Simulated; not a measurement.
# Ba4Bi4Zn2, PBEsol: a self-consistent calculation at fixed positions

Program: an electronic-structure code (development build), plane waves with its own PAW datasets. The cell is strained, with displaced atoms. It was generated, and needn't be a real material.

## Input

Lengths are in Å, energies in eV and positions fractional. Keys for the starting density, mixing and convergence are left out.

```yaml
crystal:
  lattice:
    - [0.013648, 0.049405, 6.844109]
    - [7.355289, -3.568517, 3.410475]
    - [7.273468, 3.434372, -3.382897]
  atoms:
    - { symbol: Ba, position: [0.254437, 0.081605, 0.638276] }
    - { symbol: Ba, position: [0.70351, 0.92355, 0.344051] }
    - { symbol: Ba, position: [0.240354, 0.624402, 0.146082] }
    - { symbol: Ba, position: [0.777044, 0.326698, 0.934346] }
    - { symbol: Bi, position: [0.298999, 0.829912, 0.375549] }
    - { symbol: Bi, position: [0.702245, 0.168444, 0.575118] }
    - { symbol: Bi, position: [0.257195, 0.356862, 0.851792] }
    - { symbol: Bi, position: [0.77144, 0.581007, 0.163354] }
    - { symbol: Zn, position: [0.24973, 0.512092, 0.573282] }
    - { symbol: Zn, position: [0.732575, 0.478701, 0.484323] }
kpoints:
  mp_grid: { grid: [4, 3, 3], shift: [0.5, 0.5, 0.5] }
magnetization:
  spin_polarized: false
scf:
  occupations: { method: fermi_dirac }
  lower_state_search: "off"
hamiltonian:
  pseudopotentials: { kind: paw }
  xc: pbesol
basis:
  ecutwfc: 420
```

## Result

- Free energy: -78985.2295 eV per cell, -7898.5229 eV per atom (its zero depends on the PAW datasets)
- Energy extrapolated to zero smearing: -78985.2070 eV per cell
- Valence electrons: 124
- k-points at the start of the run: 18
- Spin: not polarised

Electrons near each atom are the smooth valence density's integral over a sphere (radii in Å: Ba 1.40, Bi 1.40, Zn 1.40). The spheres may overlap, only waves up to 11 Å⁻¹ are summed, and the values aren't ionic charges.

| Atom | Electrons |
|---|---|
| Ba 1 | 7.39 |
| Ba 2 | 7.40 |
| Ba 3 | 7.46 |
| Ba 4 | 7.40 |
| Bi 5 | 13.02 |
| Bi 6 | 13.03 |
| Bi 7 | 13.17 |
| Bi 8 | 12.98 |
| Zn 9 | 11.49 |
| Zn 10 | 11.33 |

Long-wave Fourier components of the smooth valence density, as its integral over the cell times exp(-iG·r), in electrons:

| h k l | d, Å | Re | Im |
|---|---|---|---|
| 0 1 1 | 7.313 | 24.7 | -2.14 |
| 0 1 0 | 6.399 | -24.1 | -5.95 |
| 0 0 1 | 6.305 | -24.4 | -3.61 |
| 1 1 0 | 6.208 | 5.56 | -1.48 |
| 1 0 -1 | 6.189 | -5.01 | -2.26 |
| 1 0 0 | 4.947 | -7.64 | -0.50 |
| 1 1 -1 | 4.876 | 3.08 | 2.39 |
| 1 -1 -1 | 4.117 | 24.6 | -8.16 |
| 1 2 0 | 4.087 | 15.3 | 2.10 |
| 1 1 1 | 4.078 | -28.1 | -3.33 |
| 0 2 1 | 4.046 | -17.1 | -0.16 |
| 1 0 -2 | 4.027 | -10.9 | 14.8 |
| 1 2 1 | 3.979 | 12.0 | 2.02 |
| 0 1 2 | 3.975 | -10.1 | -0.51 |

This state isn't known to be the ground state.
